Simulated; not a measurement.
# I5B2, PBE: a self-consistent calculation at fixed positions

Program: an electronic-structure code (development build), plane waves with its own PAW datasets. The cell is a crystal's, with a point defect. It was generated, and needn't be a real material.

## Input

Lengths are in Å, energies in eV and positions fractional. Keys for the starting density, mixing and convergence are left out.

```yaml
crystal:
  lattice:
    - [6.938221, -0.049635, 0.010399]
    - [-3.512096, 6.010453, -0.047148]
    - [0.011083, -0.051621, 7.532962]
  atoms:
    - { symbol: I, position: [0.031021, 0.381225, 0.249271] }
    - { symbol: I, position: [0.636534, 0.663904, 0.249345] }
    - { symbol: I, position: [0.977305, 0.638599, 0.749243] }
    - { symbol: I, position: [0.332058, 0.961586, 0.249685] }
    - { symbol: I, position: [0.371472, 0.342103, 0.753514] }
    - { symbol: B, position: [0.328681, 0.672605, 0.252229] }
    - { symbol: B, position: [0.665966, 0.330394, 0.749158] }
kpoints:
  mp_grid: { grid: [3, 3, 3], shift: [0.5, 0.5, 0.5] }
magnetization:
  spin_polarized: false
scf:
  occupations: { method: fermi_dirac }
  lower_state_search: "off"
hamiltonian:
  pseudopotentials: { kind: paw }
  xc: pbe
basis:
  ecutwfc: 420
```

## Result

- Free energy: -37873.8569 eV per cell, -5410.5510 eV per atom (its zero depends on the PAW datasets)
- Energy extrapolated to zero smearing: -37873.7941 eV per cell
- Valence electrons: 91
- k-points at the start of the run: 14
- Spin: not polarised

Electrons near each atom are the smooth valence density's integral over a sphere (radii in Å: I 1.40, B 1.15). The spheres may overlap, only waves up to 11 Å⁻¹ are summed, and the values aren't ionic charges.

| Atom | Electrons |
|---|---|
| I 1 | 15.23 |
| I 2 | 15.14 |
| I 3 | 15.12 |
| I 4 | 15.24 |
| I 5 | 15.15 |
| B 6 | 3.05 |
| B 7 | 2.56 |

Long-wave Fourier components of the smooth valence density, as its integral over the cell times exp(-iG·r), in electrons:

| h k l | d, Å | Re | Im |
|---|---|---|---|
| 0 0 1 | 7.532 | 0.38 | -15.4 |
| 1 -1 0 | 6.040 | -0.11 | -11.4 |
| 0 1 0 | 5.985 | -23.7 | 5.09 |
| 1 0 0 | 5.965 | -0.41 | -12.9 |
| 1 -1 1 | 4.734 | 21.1 | 10.1 |
| 0 1 -1 | 4.718 | -10.4 | 11.9 |
| 1 -1 -1 | 4.691 | -20.3 | -9.98 |
| 1 0 -1 | 4.687 | -0.22 | -6.35 |
| 1 0 1 | 4.666 | -0.26 | 5.93 |
| 0 1 1 | 4.654 | 10.0 | -12.4 |
| 0 0 2 | 3.766 | -63.1 | 0.19 |
| 1 -2 0 | 3.480 | -19.6 | -6.66 |
| 2 -1 0 | 3.469 | -27.5 | 11.4 |
| 1 1 0 | 3.438 | -24.0 | -8.89 |

This state isn't known to be the ground state.
